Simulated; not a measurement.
# Ca3Lu, PBE: a self-consistent calculation at fixed positions

Program: an electronic-structure code (development build), plane waves with its own PAW datasets. The cell is disordered. It was generated, and needn't be a real material.

## Input

Lengths are in Å, energies in eV and positions fractional. Keys for the starting density, mixing and convergence are left out.

```yaml
crystal:
  lattice:
    - [4.681187, -0.066251, 0.084143]
    - [-0.022082, 4.884534, -0.702425]
    - [-0.243282, 0.638923, 4.130173]
  atoms:
    - { symbol: Ca, position: [0.580896, 0.871613, 0.519883] }
    - { symbol: Ca, position: [0.097331, 0.041289, 0.875758] }
    - { symbol: Ca, position: [0.603441, 0.390349, 0.92746] }
    - { symbol: Lu, position: [0.114097, 0.475816, 0.360074] }
kpoints:
  mp_grid: { grid: [4, 4, 4], shift: [0.5, 0.5, 0.0] }
magnetization:
  spin_polarized: false
scf:
  occupations: { method: fermi_dirac }
  lower_state_search: "off"
hamiltonian:
  pseudopotentials: { kind: paw }
  xc: pbe
basis:
  ecutwfc: 420
```

## Result

- Free energy: -20178.6360 eV per cell, -5044.6590 eV per atom (its zero depends on the PAW datasets)
- Energy extrapolated to zero smearing: -20178.5636 eV per cell
- Valence electrons: 55
- k-points at the start of the run: 32
- Spin: not polarised

Electrons near each atom are the smooth valence density's integral over a sphere (radii in Å: Ca 1.40, Lu 1.40). The spheres may overlap, only waves up to 11 Å⁻¹ are summed, and the values aren't ionic charges.

| Atom | Electrons |
|---|---|
| Ca 1 | 8.72 |
| Ca 2 | 8.78 |
| Ca 3 | 8.79 |
| Lu 4 | 23.06 |

Long-wave Fourier components of the smooth valence density, as its integral over the cell times exp(-iG·r), in electrons:

| h k l | d, Å | Re | Im |
|---|---|---|---|
| 0 1 0 | 4.934 | -14.2 | -4.54 |
| 1 0 0 | 4.677 | 9.34 | -9.84 |
| 0 0 1 | 4.182 | -8.46 | -6.53 |
| 1 -1 0 | 3.430 | -6.23 | 11.9 |
| 1 1 0 | 3.360 | -11.1 | 3.55 |
| 0 1 1 | 3.206 | 7.16 | 9.11 |
| 1 0 -1 | 3.185 | 4.26 | 14.9 |
| 0 1 -1 | 3.175 | 7.02 | -22.6 |
| 1 0 1 | 3.054 | -12.4 | -4.06 |
| 1 -1 -1 | 2.703 | 0.05 | -30.0 |
| 1 1 -1 | 2.650 | 10.7 | -20.7 |
| 1 -1 1 | 2.604 | 23.9 | -6.45 |
| 1 1 1 | 2.590 | 28.7 | 7.51 |
| 0 2 0 | 2.467 | 19.2 | 11.5 |

This state isn't known to be the ground state.
